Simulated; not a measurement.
# NbO6Ba2Tb, PBE: a self-consistent calculation at fixed positions

Program: an electronic-structure code (development build), plane waves with its own PAW datasets. The cell is strained, with displaced atoms. It was generated, and needn't be a real material.

## Input

Lengths are in Å, energies in eV and positions fractional. Keys for the starting density, mixing and convergence are left out.

```yaml
crystal:
  lattice:
    - [-0.002401, 5.878741, -0.034742]
    - [5.89939, -0.002401, -0.003474]
    - [2.950956, 2.96279, -4.174648]
  atoms:
    - { symbol: Nb, position: [0.498589, 0.488847, 0.989166] }
    - { symbol: O, position: [0.296021, 0.255596, 0.977064] }
    - { symbol: O, position: [0.22682, 0.677752, 0.029665] }
    - { symbol: O, position: [0.685746, 0.732263, 0.042668] }
    - { symbol: O, position: [0.732172, 0.281179, 0.020114] }
    - { symbol: Ba, position: [0.751396, 0.237836, 0.503207] }
    - { symbol: Ba, position: [0.246421, 0.79297, 0.456834] }
    - { symbol: O, position: [0.24898, 0.256312, 0.46256] }
    - { symbol: O, position: [0.718111, 0.737357, 0.55555] }
    - { symbol: Tb, position: [0.010657, 0.019008, 0.999401] }
kpoints:
  mp_grid: { grid: [4, 4, 4], shift: [0.0, 0.0, 0.5] }
magnetization:
  spin_polarized: false
scf:
  occupations: { method: fermi_dirac }
  lower_state_search: "off"
hamiltonian:
  pseudopotentials: { kind: paw }
  xc: pbe
basis:
  ecutwfc: 420
```

## Result

- Free energy: -29807.9690 eV per cell, -2980.7969 eV per atom (its zero depends on the PAW datasets)
- Energy extrapolated to zero smearing: -29807.5345 eV per cell
- Valence electrons: 88
- k-points at the start of the run: 32
- Spin: not polarised

Electrons near each atom are the smooth valence density's integral over a sphere (radii in Å: Nb 1.40, O 0.95, Ba 1.40, Tb 1.40). The spheres may overlap, only waves up to 11 Å⁻¹ are summed, and the values aren't ionic charges.

| Atom | Electrons |
|---|---|
| Nb 1 | 12.91 |
| O 2 | 5.85 |
| O 3 | 5.74 |
| O 4 | 5.68 |
| O 5 | 5.80 |
| Ba 6 | 7.41 |
| Ba 7 | 7.42 |
| O 8 | 5.74 |
| O 9 | 5.82 |
| Tb 10 | 17.14 |

Long-wave Fourier components of the smooth valence density, as its integral over the cell times exp(-iG·r), in electrons:

| h k l | d, Å | Re | Im |
|---|---|---|---|
| 1 0 1 | 4.826 | -0.27 | -1.96 |
| 0 1 1 | 4.813 | 0.93 | -2.77 |
| 0 1 0 | 4.808 | 2.69 | -3.10 |
| 1 0 0 | 4.773 | 1.12 | -1.40 |
| 1 -1 0 | 4.166 | 22.9 | 0.18 |
| 1 1 1 | 4.162 | 21.9 | -0.29 |
| 0 0 1 | 4.155 | 22.9 | -2.45 |
| 1 1 2 | 2.954 | 15.7 | 0.13 |
| 1 -1 1 | 2.953 | 16.0 | 2.85 |
| 0 2 1 | 2.950 | 16.7 | -2.80 |
| 2 0 1 | 2.939 | 16.3 | -0.01 |
| 1 -1 -1 | 2.931 | 15.4 | -2.32 |
| 1 1 0 | 2.927 | 15.4 | -1.90 |
| 1 0 2 | 2.517 | 9.93 | -1.11 |

This state isn't known to be the ground state.
